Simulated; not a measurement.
# Si4Tm4, r2SCAN +U: a self-consistent calculation at fixed positions

Program: an electronic-structure code (development build), plane waves with its own PAW datasets. The cell is a known structure type with other elements put in, at an estimated volume. It was generated, and needn't be a real material.

## Input

Lengths are in Å, energies in eV and positions fractional. Keys for the starting density, mixing and convergence are left out.

```yaml
crystal:
  lattice:
    - [8.05307577, 0.0, 0.0]
    - [0.0, 3.90522884, 0.0]
    - [0.0, 0.0, 5.81368465]
  atoms:
    - { symbol: Si, position: [0.028, 0.25, 0.611], spin: 0.0 }
    - { symbol: Si, position: [0.472, 0.75, 0.111], spin: 0.0 }
    - { symbol: Si, position: [0.528, 0.25, 0.889], spin: 0.0 }
    - { symbol: Si, position: [0.972, 0.75, 0.389], spin: 0.0 }
    - { symbol: Tm, position: [0.18, 0.25, 0.125], spin: 2.0 }
    - { symbol: Tm, position: [0.32, 0.75, 0.625], spin: -2.0 }
    - { symbol: Tm, position: [0.68, 0.25, 0.375], spin: 2.0 }
    - { symbol: Tm, position: [0.82, 0.75, 0.875], spin: -2.0 }
kpoints:
  mp_grid: { grid: [3, 5, 3], shift: [0.5, 0.0, 0.0] }
magnetization:
  spin_polarized: true
scf:
  occupations: { method: fermi_dirac, width: 0.0149 }
hamiltonian:
  pseudopotentials: { kind: paw }
  xc: r2scan
  hubbard:
    projectors: all-electron-ortho-atomic
    sites: [{ species: Tm, l: f, u_eff: 2.35 }]
basis:
  ecutwfc: 500
```

## Result

- Free energy: -54252.2619 eV per cell, -6781.5327 eV per atom (its zero depends on the PAW datasets)
- Energy extrapolated to zero smearing: -54252.2608 eV per cell
- Valence electrons: 108
- k-points at the start of the run: 12
- Spin: collinear
- Total spin moment of the cell: about 0.0 μB

Electrons near each atom are the smooth valence density's integral over a sphere (radii in Å: Si 1.40, Tm 1.40). The spheres may overlap, only waves up to 11 Å⁻¹ are summed, and the values aren't ionic charges. The spin moments are the program's own, from other spheres that don't overlap.

| Atom | Electrons | Spin moment, μB |
|---|---|---|
| Si 1 | 3.50 | 0.00 |
| Si 2 | 3.50 | 0.00 |
| Si 3 | 3.50 | 0.00 |
| Si 4 | 3.50 | 0.00 |
| Tm 5 | 20.75 | 1.72 |
| Tm 6 | 20.75 | -1.72 |
| Tm 7 | 20.75 | 1.72 |
| Tm 8 | 20.75 | -1.72 |

Long-wave Fourier components of the smooth valence density, as the integral over the cell of the density times exp(-iG·r), in electrons:

| h k l | d, Å | Re | Im |
|---|---|---|---|
| 1 0 1 | 4.714 | 15.6 | 0.00 |
| 1 0 -1 | 4.714 | 15.6 | 0.00 |
| 2 0 0 | 4.027 | -38.5 | 0.00 |
| 2 0 1 | 3.310 | -34.8 | 0.00 |
| 2 0 -1 | 3.310 | 34.8 | 0.00 |
| 0 1 1 | 3.242 | -42.5 | 0.00 |
| 0 1 -1 | 3.242 | 42.5 | 0.00 |
| 1 1 1 | 3.007 | -39.4 | 0.00 |
| 1 1 -1 | 3.007 | -39.4 | 0.00 |
| 1 -1 1 | 3.007 | 39.4 | 0.00 |
| 1 -1 -1 | 3.007 | 39.4 | 0.00 |
| 0 0 2 | 2.907 | 0.48 | 0.00 |
| 2 1 0 | 2.803 | -47.4 | 0.00 |
| 2 -1 0 | 2.803 | 47.4 | 0.00 |

This state isn't known to be the ground state. An open f shell has many self-consistent states, and a run often ends in a higher one.
